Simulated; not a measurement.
# HN2Be2, Hartree-Fock: a self-consistent calculation at fixed positions

Program: an electronic-structure code (development build), plane waves with its own PAW datasets. The cell is a known structure type with other elements put in, at an estimated volume. It was generated, and needn't be a real material.

## Input

Lengths are in Å, energies in eV and positions fractional. Keys for the starting density, mixing and convergence are left out.

```yaml
crystal:
  lattice:
    - [1.379366, 2.389128, 0.0]
    - [-1.379366, 2.389128, 0.0]
    - [0.0, 0.0, 4.749578]
  atoms:
    - { symbol: H, position: [0.0, 0.0, 0.0] }
    - { symbol: "N", position: [0.33333, 0.33334, 0.2759] }
    - { symbol: "N", position: [0.66667, 0.66666, 0.7241] }
    - { symbol: Be, position: [0.33333, 0.33334, 0.622] }
    - { symbol: Be, position: [0.66667, 0.66666, 0.378] }
kpoints:
  mp_grid: { grid: [5, 5, 3], shift: [0, 0, 0] }
magnetization:
  spin_polarized: false
scf:
  occupations: { method: gaussian, width: 0.1566 }
hamiltonian:
  pseudopotentials: { kind: paw }
  xc: hf
basis:
  ecutwfc: 420
```

## Result

The hybrid ran on the mesh above. Its free energy and density were then corrected to a 7×7×4 mesh, by adding the change that a PBE run showed between the two meshes.

- Free energy: -944.6049 eV per cell, -188.9210 eV per atom (its zero depends on the PAW datasets)
- Valence electrons: 15
- k-points at the start of the run: 12
- Spin: not polarised

Electrons near each atom are the smooth valence density's integral over a sphere (radii in Å: H 0.66, N 1.02, Be 1.31). The spheres may overlap, only waves up to 11 Å⁻¹ are summed, and the values aren't ionic charges.

| Atom | Electrons |
|---|---|
| H 1 | 0.23 |
| N 2 | 5.13 |
| N 3 | 5.13 |
| Be 4 | 4.67 |
| Be 5 | 4.67 |

Long-wave Fourier components of the smooth valence density, as its integral over the cell times exp(-iG·r), in electrons:

| h k l | d, Å | Re | Im |
|---|---|---|---|
| 0 0 1 | 4.750 | -2.48 | 0.00 |
| 1 0 0 | 2.389 | -2.86 | 0.00 |
| 1 1 0 | 2.389 | -2.86 | 0.00 |
| 0 1 0 | 2.389 | -2.86 | 0.00 |
| 0 0 2 | 2.375 | -4.93 | 0.00 |
| 0 1 1 | 2.134 | -3.07 | 0.00 |
| 0 1 -1 | 2.134 | 4.53 | 0.00 |
| 1 0 1 | 2.134 | -3.07 | 0.00 |
| 1 0 -1 | 2.134 | 4.53 | 0.00 |
| 1 1 1 | 2.134 | 4.53 | 0.00 |
| 1 1 -1 | 2.134 | -3.07 | 0.00 |
| 0 1 2 | 1.684 | 2.24 | 0.00 |
| 0 1 -2 | 1.684 | 0.50 | 0.00 |
| 1 0 2 | 1.684 | 2.24 | 0.00 |

A later search on this cell and these settings reached a lower state, so the state above isn't the ground state.
